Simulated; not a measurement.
# Ag2S4Co2, PBEsol: a self-consistent calculation at fixed positions

Program: an electronic-structure code (development build), plane waves with its own PAW datasets. The cell is a known structure type with other elements put in, then strained and with its atoms displaced. It was generated, and needn't be a real material.

## Input

Lengths are in Å, energies in eV and positions fractional. Keys for the starting density, mixing and convergence are left out.

```yaml
crystal:
  lattice:
    - [-0.041951, 5.740795, -0.028034]
    - [5.545838, -0.041951, 0.116108]
    - [2.646298, 2.874931, -5.017702]
  atoms:
    - { symbol: Ag, position: [0.998655, 0.998071, 0.004172] }
    - { symbol: Ag, position: [0.751357, 0.248069, 0.506144] }
    - { symbol: S, position: [0.374799, 0.417821, 0.749641] }
    - { symbol: S, position: [0.58568, 0.11767, 0.252561] }
    - { symbol: S, position: [0.873941, 0.839383, 0.736499] }
    - { symbol: S, position: [0.167041, 0.630856, 0.238934] }
    - { symbol: Co, position: [0.481287, 0.482452, 0.016973], spin: 3, spin_axis: [0.31607, 0.72957, -0.60649] }
    - { symbol: Co, position: [0.240897, 0.752904, 0.502655], spin: 3, spin_axis: [-0.47015, 0.05367, 0.88095] }
kpoints:
  mp_grid: { grid: [4, 4, 4], shift: [0.0, 0.0, 0.0] }
magnetization:
  noncollinear: true
  spin_orbit: false
scf:
  occupations: { method: fermi_dirac, width: 0.0473 }
hamiltonian:
  pseudopotentials: { kind: paw }
  xc: pbesol
total_charge: -1
basis:
  ecutwfc: 420
```

## Result

- Free energy: -28762.6218 eV per cell, -3595.3277 eV per atom (its zero depends on the PAW datasets)
- Energy extrapolated to zero smearing: -28762.6022 eV per cell
- Valence electrons: 97
- k-points at the start of the run: 36
- Spin: spinor wavefunctions
- Total spin moment of the cell: about (0.0, 0.0, 0.0) μB

Electrons near each atom are the smooth valence density's integral over a sphere (radii in Å: Ag 1.40, S 1.32, Co 1.39). The spheres may overlap, only waves up to 11 Å⁻¹ are summed, and the values aren't ionic charges. The spin moments are the program's own, under a smooth weight round each atom that overlaps its neighbours', so an atom can show some of a neighbour's spin and they needn't add up to the total.

| Atom | Electrons | Spin moment (x, y, z), μB |
|---|---|---|
| Ag 1 | 18.15 | 0.00, 0.00, 0.00 |
| Ag 2 | 18.16 | 0.00, 0.00, 0.00 |
| S 3 | 5.46 | 0.01, 0.01, -0.02 |
| S 4 | 5.46 | 0.00, 0.00, 0.01 |
| S 5 | 5.47 | -0.02, -0.01, 0.03 |
| S 6 | 5.53 | 0.01, 0.01, -0.02 |
| Co 7 | 16.88 | 0.72, 0.59, -1.35 |
| Co 8 | 16.89 | -0.71, -0.58, 1.35 |

Long-wave Fourier components of the smooth valence density, as its integral over the cell times exp(-iG·r), in electrons:

| h k l | d, Å | Re | Im |
|---|---|---|---|
| 0 0 1 | 5.058 | -0.23 | -1.15 |
| 1 0 1 | 5.013 | -1.84 | -0.58 |
| 1 0 0 | 4.972 | 0.61 | -2.02 |
| 0 1 0 | 4.948 | 0.47 | -0.76 |
| 0 1 1 | 4.777 | -0.74 | -0.96 |
| 1 -1 0 | 4.016 | 0.00 | -0.41 |
| 1 1 1 | 3.958 | -0.02 | 1.82 |
| 1 -1 1 | 3.203 | 51.6 | 9.68 |
| 1 1 0 | 3.153 | 51.5 | 14.6 |
| 1 -1 -1 | 3.090 | 50.7 | -7.35 |
| 1 1 2 | 3.083 | 51.6 | -11.5 |
| 0 1 -1 | 2.936 | 0.15 | -1.18 |
| 1 0 2 | 2.920 | 2.34 | 0.98 |
| 1 0 -1 | 2.896 | 0.61 | -3.55 |

This state isn't known to be the ground state.
